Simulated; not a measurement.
# Rb2PbCl5, LDA: a self-consistent calculation at fixed positions

Program: an electronic-structure code (development build), plane waves with its own PAW datasets. The cell is a crystal's, with a point defect. It was generated, and needn't be a real material.

## Input

Lengths are in Å, energies in eV and positions fractional. Keys for the starting density, mixing and convergence are left out.

```yaml
crystal:
  lattice:
    - [-0.061095, 5.146423, 5.042293]
    - [5.114937, -0.033223, 5.01442]
    - [5.07777, 5.081383, 0.003944]
  atoms:
    - { symbol: Rb, position: [0.241425, 0.255736, 0.260727] }
    - { symbol: Rb, position: [0.754755, 0.751873, 0.737923] }
    - { symbol: Pb, position: [0.988733, 0.002043, 0.004958] }
    - { symbol: Cl, position: [0.76641, 0.230273, 0.231966] }
    - { symbol: Cl, position: [0.249927, 0.75616, 0.235408] }
    - { symbol: Cl, position: [0.240478, 0.768637, 0.760185] }
    - { symbol: Cl, position: [0.750882, 0.237715, 0.775811] }
    - { symbol: Cl, position: [0.75787, 0.74893, 0.247234] }
kpoints:
  mp_grid: { grid: [3, 3, 3], shift: [0.0, 0.0, 0.5] }
magnetization:
  spin_polarized: false
scf:
  occupations: { method: gaussian, width: 0.0107 }
  lower_state_search: "off"
hamiltonian:
  pseudopotentials: { kind: paw }
  xc: lda
basis:
  ecutwfc: 420
```

## Result

- Free energy: -23173.6799 eV per cell, -2896.7100 eV per atom (its zero depends on the PAW datasets)
- Energy extrapolated to zero smearing: -23173.6795 eV per cell
- Valence electrons: 67
- k-points at the start of the run: 14
- Spin: not polarised

Electrons near each atom are the smooth valence density's integral over a sphere (radii in Å: Rb 1.40, Pb 1.40, Cl 1.28). The spheres may overlap, only waves up to 11 Å⁻¹ are summed, and the values aren't ionic charges.

| Atom | Electrons |
|---|---|
| Rb 1 | 7.42 |
| Rb 2 | 7.42 |
| Pb 3 | 12.31 |
| Cl 4 | 6.25 |
| Cl 5 | 6.18 |
| Cl 6 | 6.20 |
| Cl 7 | 6.23 |
| Cl 8 | 6.21 |

Long-wave Fourier components of the smooth valence density, as its integral over the cell times exp(-iG·r), in electrons:

| h k l | d, Å | Re | Im |
|---|---|---|---|
| 1 0 0 | 5.941 | 13.3 | 6.76 |
| 0 1 0 | 5.897 | 13.3 | 5.95 |
| 1 1 1 | 5.848 | 14.5 | 6.28 |
| 0 0 1 | 5.842 | 13.0 | -6.38 |
| 1 0 1 | 5.130 | 3.35 | 0.48 |
| 0 1 1 | 5.126 | 3.58 | -0.56 |
| 1 1 0 | 5.026 | 14.5 | 0.97 |
| 1 -1 0 | 3.661 | 5.96 | 1.26 |
| 2 1 1 | 3.601 | 14.5 | 1.28 |
| 1 0 -1 | 3.597 | 14.5 | 1.95 |
| 1 1 2 | 3.592 | 6.11 | 0.08 |
| 1 2 1 | 3.581 | 14.7 | -0.19 |
| 0 1 -1 | 3.579 | 14.6 | -0.74 |
| 2 0 1 | 3.110 | 7.40 | 4.48 |

This state isn't known to be the ground state.
